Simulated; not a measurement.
# Cl2Ag5S4P, r2SCAN: a self-consistent calculation at fixed positions

Program: an electronic-structure code (development build), plane waves with its own PAW datasets. The cell is strained, with displaced atoms. It was generated, and needn't be a real material.

## Input

Lengths are in Å, energies in eV and positions fractional. Keys for the starting density, mixing and convergence are left out.

```yaml
crystal:
  lattice:
    - [-7.463765, -0.417876, -0.295541]
    - [0.249628, -0.123621, 6.036879]
    - [0.439053, 5.449987, 2.90838]
  atoms:
    - { symbol: Cl, position: [0.498395, 0.284473, 0.641697] }
    - { symbol: Cl, position: [0.499033, 0.943977, 0.343137] }
    - { symbol: Ag, position: [0.777938, 0.696535, 0.3824] }
    - { symbol: Ag, position: [0.22353, 0.045161, 0.628366] }
    - { symbol: Ag, position: [0.225733, 0.707643, 0.363039] }
    - { symbol: Ag, position: [0.770806, 0.056022, 0.621599] }
    - { symbol: S, position: [0.977952, 0.110995, 0.286046] }
    - { symbol: S, position: [0.009294, 0.397996, 0.707289] }
    - { symbol: Ag, position: [0.502511, 0.39651, 0.992044] }
    - { symbol: S, position: [0.766449, 0.648858, 0.004045] }
    - { symbol: S, position: [0.210214, 0.627071, 0.000381] }
    - { symbol: P, position: [0.995925, 0.451746, 0.008035] }
kpoints:
  mp_grid: { grid: [3, 4, 4], shift: [0.0, 0.0, 0.5] }
magnetization:
  spin_polarized: false
scf:
  occupations: { method: methfessel_paxton, width: 0.0303 }
  lower_state_search: "off"
hamiltonian:
  pseudopotentials: { kind: paw }
  xc: r2scan
basis:
  ecutwfc: 500
```

## Result

- Free energy: -44572.7120 eV per cell, -3714.3927 eV per atom (its zero depends on the PAW datasets)
- Energy extrapolated to zero smearing: -44572.7120 eV per cell
- Valence electrons: 138
- k-points at the start of the run: 24
- Spin: not polarised

Electrons near each atom are the smooth valence density's integral over a sphere (radii in Å: Cl 1.28, Ag 1.40, S 1.32, P 1.39). The spheres may overlap, only waves up to 11 Å⁻¹ are summed, and the values aren't ionic charges.

| Atom | Electrons |
|---|---|
| Cl 1 | 6.29 |
| Cl 2 | 6.31 |
| Ag 3 | 18.03 |
| Ag 4 | 18.04 |
| Ag 5 | 18.03 |
| Ag 6 | 17.99 |
| S 7 | 5.58 |
| S 8 | 5.50 |
| Ag 9 | 18.02 |
| S 10 | 5.51 |
| S 11 | 5.80 |
| P 12 | 5.89 |

Long-wave Fourier components of the smooth valence density, as its integral over the cell times exp(-iG·r), in electrons:

| h k l | d, Å | Re | Im |
|---|---|---|---|
| 1 0 0 | 7.408 | -2.80 | 0.90 |
| 0 0 1 | 5.481 | -26.1 | -0.13 |
| 0 1 0 | 5.383 | 3.06 | 7.83 |
| 0 1 1 | 5.173 | -3.43 | 1.50 |
| 1 0 -1 | 4.671 | -13.8 | -0.39 |
| 1 -1 -1 | 4.519 | 6.84 | -10.5 |
| 1 -1 0 | 4.395 | 6.29 | -11.7 |
| 1 1 0 | 4.316 | 8.91 | 10.6 |
| 1 0 1 | 4.182 | -13.8 | -2.35 |
| 1 1 1 | 4.009 | 7.44 | 9.06 |
| 2 0 0 | 3.704 | -28.6 | -0.99 |
| 2 0 -1 | 3.247 | 37.4 | -2.25 |
| 2 -1 -1 | 3.211 | -18.5 | 31.0 |
| 0 1 -1 | 3.191 | -57.6 | -28.3 |

This state isn't known to be the ground state.
